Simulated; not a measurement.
# Be4Hg4, PBE: a self-consistent calculation at fixed positions

Program: an electronic-structure code (development build), plane waves with its own PAW datasets. The cell is disordered. It was generated, and needn't be a real material.

## Input

Lengths are in Å, energies in eV and positions fractional. Keys for the starting density, mixing and convergence are left out.

```yaml
crystal:
  lattice:
    - [5.284792, 0.103729, -0.786811]
    - [-0.719939, 5.278435, -0.404583]
    - [-0.358069, 0.157816, 4.915993]
  atoms:
    - { symbol: Be, position: [0.832651, 0.389147, 0.698934] }
    - { symbol: Be, position: [0.077465, 0.070098, 0.984912] }
    - { symbol: Be, position: [0.019125, 0.594216, 0.133223] }
    - { symbol: Be, position: [0.379363, 0.88604, 0.312869] }
    - { symbol: Hg, position: [0.858438, 0.836491, 0.51244] }
    - { symbol: Hg, position: [0.555948, 0.254441, 0.051184] }
    - { symbol: Hg, position: [0.432218, 0.735276, 0.819675] }
    - { symbol: Hg, position: [0.217775, 0.286089, 0.491952] }
kpoints:
  mp_grid: { grid: [4, 4, 4], shift: [0.5, 0.0, 0.0] }
magnetization:
  spin_polarized: false
scf:
  occupations: { method: fermi_dirac }
  lower_state_search: "off"
hamiltonian:
  pseudopotentials: { kind: paw }
  xc: pbe
basis:
  ecutwfc: 420
```

## Result

- Free energy: -55620.4371 eV per cell, -6952.5546 eV per atom (its zero depends on the PAW datasets)
- Energy extrapolated to zero smearing: -55620.3907 eV per cell
- Valence electrons: 88
- k-points at the start of the run: 32
- Spin: not polarised

Electrons near each atom are the smooth valence density's integral over a sphere (radii in Å: Be 1.31, Hg 1.40). The spheres may overlap, only waves up to 11 Å⁻¹ are summed, and the values aren't ionic charges.

| Atom | Electrons |
|---|---|
| Be 1 | 1.55 |
| Be 2 | 1.58 |
| Be 3 | 1.57 |
| Be 4 | 1.75 |
| Hg 5 | 18.65 |
| Hg 6 | 18.65 |
| Hg 7 | 18.63 |
| Hg 8 | 18.69 |

Long-wave Fourier components of the smooth valence density, as its integral over the cell times exp(-iG·r), in electrons:

| h k l | d, Å | Re | Im |
|---|---|---|---|
| 0 1 0 | 5.305 | 2.99 | -1.82 |
| 1 0 0 | 5.182 | -15.0 | -5.13 |
| 0 0 1 | 4.805 | -9.01 | 9.33 |
| 1 0 -1 | 3.995 | -34.4 | 11.8 |
| 1 -1 0 | 3.936 | 17.0 | 3.33 |
| 0 1 -1 | 3.669 | 12.9 | -5.03 |
| 1 1 0 | 3.514 | -6.72 | 12.8 |
| 0 1 1 | 3.462 | -22.0 | -6.61 |
| 1 -1 -1 | 3.252 | -15.4 | -8.82 |
| 1 0 1 | 3.187 | -22.6 | -1.74 |
| 1 1 -1 | 3.133 | 11.2 | -10.7 |
| 1 -1 1 | 2.873 | -41.3 | -11.1 |
| 0 2 0 | 2.653 | -36.8 | 13.4 |
| 1 1 1 | 2.610 | 32.0 | -0.77 |

This state isn't known to be the ground state.
